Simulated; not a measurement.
# HfFe2V, PBE: a self-consistent calculation at fixed positions

Program: an electronic-structure code (development build), plane waves with its own PAW datasets. The cell is a known structure type with other elements put in, then strained and with its atoms displaced. It was generated, and needn't be a real material.

## Input

Lengths are in Å, energies in eV and positions fractional. Keys for the starting density, mixing and convergence are left out.

```yaml
crystal:
  lattice:
    - [0.045527, 2.878393, 2.840312]
    - [2.907216, 0.01799, 2.86785]
    - [2.909617, 2.908331, 0.015589]
  atoms:
    - { symbol: Hf, position: [0.480724, 0.503715, 0.49342] }
    - { symbol: Fe, position: [0.233936, 0.236869, 0.249254] }
    - { symbol: Fe, position: [0.729647, 0.762848, 0.739997] }
    - { symbol: V, position: [0.9774, 0.989803, 0.029861] }
kpoints:
  mp_grid: { grid: [6, 5, 5], shift: [0.0, 0.0, 0.5] }
magnetization:
  spin_polarized: false
scf:
  occupations: { method: fermi_dirac }
  lower_state_search: "off"
hamiltonian:
  pseudopotentials: { kind: paw }
  xc: pbe
basis:
  ecutwfc: 420
```

## Result

- Free energy: -27594.4246 eV per cell, -6898.6062 eV per atom (its zero depends on the PAW datasets)
- Energy extrapolated to zero smearing: -27594.3477 eV per cell
- Valence electrons: 71
- k-points at the start of the run: 76
- Spin: not polarised

Electrons near each atom are the smooth valence density's integral over a sphere (radii in Å: Hf 1.40, Fe 1.40, V 1.40). The spheres may overlap, only waves up to 11 Å⁻¹ are summed, and the values aren't ionic charges.

| Atom | Electrons |
|---|---|
| Hf 1 | 24.81 |
| Fe 2 | 16.50 |
| Fe 3 | 16.51 |
| V 4 | 12.82 |

Long-wave Fourier components of the smooth valence density, as its integral over the cell times exp(-iG·r), in electrons:

| h k l | d, Å | Re | Im |
|---|---|---|---|
| 1 1 1 | 3.346 | -10.5 | -2.58 |
| 0 0 1 | 3.322 | -10.5 | -2.49 |
| 0 1 0 | 3.319 | -7.66 | 1.02 |
| 1 0 0 | 3.277 | -9.86 | -1.01 |
| 0 1 1 | 2.885 | 2.63 | -1.49 |
| 1 0 1 | 2.884 | 2.69 | -0.95 |
| 1 1 0 | 2.846 | 2.55 | 0.74 |
| 1 1 2 | 2.057 | 35.0 | 4.39 |
| 1 2 1 | 2.042 | 34.9 | 4.45 |
| 0 1 -1 | 2.030 | 34.7 | 0.08 |
| 1 -1 0 | 2.023 | 34.6 | 4.12 |
| 2 1 1 | 2.021 | 33.8 | 8.48 |
| 1 0 -1 | 2.011 | 34.3 | 4.16 |
| 1 2 2 | 1.752 | -4.04 | -1.85 |

This state isn't known to be the ground state.
